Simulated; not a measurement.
# MoBa2ZnSb6, r2SCANh: a self-consistent calculation at fixed positions

Program: an electronic-structure code (development build), plane waves with its own PAW datasets. The cell is a known structure type with other elements put in, at an estimated volume. It was generated, and needn't be a real material.

## Input

Lengths are in Å, energies in eV and positions fractional. Keys for the starting density, mixing and convergence are left out.

```yaml
crystal:
  lattice:
    - [0.0, 4.958669, 4.958669]
    - [4.958669, 0.0, 4.958669]
    - [4.958669, 4.958669, 0.0]
  atoms:
    - { symbol: Mo, position: [0.0, 0.0, 0.0] }
    - { symbol: Ba, position: [0.25, 0.25, 0.25] }
    - { symbol: Ba, position: [0.75, 0.75, 0.75] }
    - { symbol: Zn, position: [0.5, 0.5, 0.5] }
    - { symbol: Sb, position: [0.776, 0.224, 0.224] }
    - { symbol: Sb, position: [0.224, 0.776, 0.224] }
    - { symbol: Sb, position: [0.224, 0.776, 0.776] }
    - { symbol: Sb, position: [0.776, 0.224, 0.776] }
    - { symbol: Sb, position: [0.224, 0.224, 0.776] }
    - { symbol: Sb, position: [0.776, 0.776, 0.224] }
kpoints:
  mp_grid: { grid: [2, 2, 2], shift: [0, 0, 0] }
magnetization:
  spin_polarized: false
scf:
  occupations: { method: fermi_dirac, width: 0.0554 }
hamiltonian:
  pseudopotentials: { kind: paw }
  xc: r2scanh
basis:
  ecutwfc: 500
```

## Result

The hybrid ran on the mesh above. Its free energy and density were then corrected to a 3×3×3 mesh, by adding the change that an r2SCAN run showed between the two meshes.

- Free energy: -59205.1573 eV per cell, -5920.5157 eV per atom (its zero depends on the PAW datasets)
- Valence electrons: 136
- k-points at the start of the run: 3
- Spin: not polarised

Electrons near each atom are the smooth valence density's integral over a sphere (radii in Å: Mo 1.40, Ba 1.40, Zn 1.40, Sb 1.40). The spheres may overlap, only waves up to 11 Å⁻¹ are summed, and the values aren't ionic charges.

| Atom | Electrons |
|---|---|
| Mo 1 | 15.02 |
| Ba 2 | 7.43 |
| Ba 3 | 7.43 |
| Zn 4 | 11.29 |
| Sb 5 | 13.54 |
| Sb 6 | 13.54 |
| Sb 7 | 13.54 |
| Sb 8 | 13.54 |
| Sb 9 | 13.54 |
| Sb 10 | 13.54 |

Long-wave Fourier components of the smooth valence density, as its integral over the cell times exp(-iG·r), in electrons:

| h k l | d, Å | Re | Im |
|---|---|---|---|
| 0 1 0 | 5.726 | 13.5 | 0.00 |
| 1 0 0 | 5.726 | 13.5 | 0.00 |
| 1 1 1 | 5.726 | 13.5 | 0.00 |
| 0 0 1 | 5.726 | 13.5 | 0.00 |
| 0 1 1 | 4.959 | 34.1 | 0.00 |
| 1 0 1 | 4.959 | 34.1 | 0.00 |
| 1 1 0 | 4.959 | 34.1 | 0.00 |
| 1 2 1 | 3.506 | 9.04 | 0.00 |
| 1 -1 0 | 3.506 | 9.04 | 0.00 |
| 2 1 1 | 3.506 | 9.04 | 0.00 |
| 0 1 -1 | 3.506 | 9.04 | 0.00 |
| 1 0 -1 | 3.506 | 9.04 | 0.00 |
| 1 1 2 | 3.506 | 9.04 | 0.00 |
| 0 2 1 | 2.990 | -2.94 | 0.00 |

This state isn't known to be the ground state.
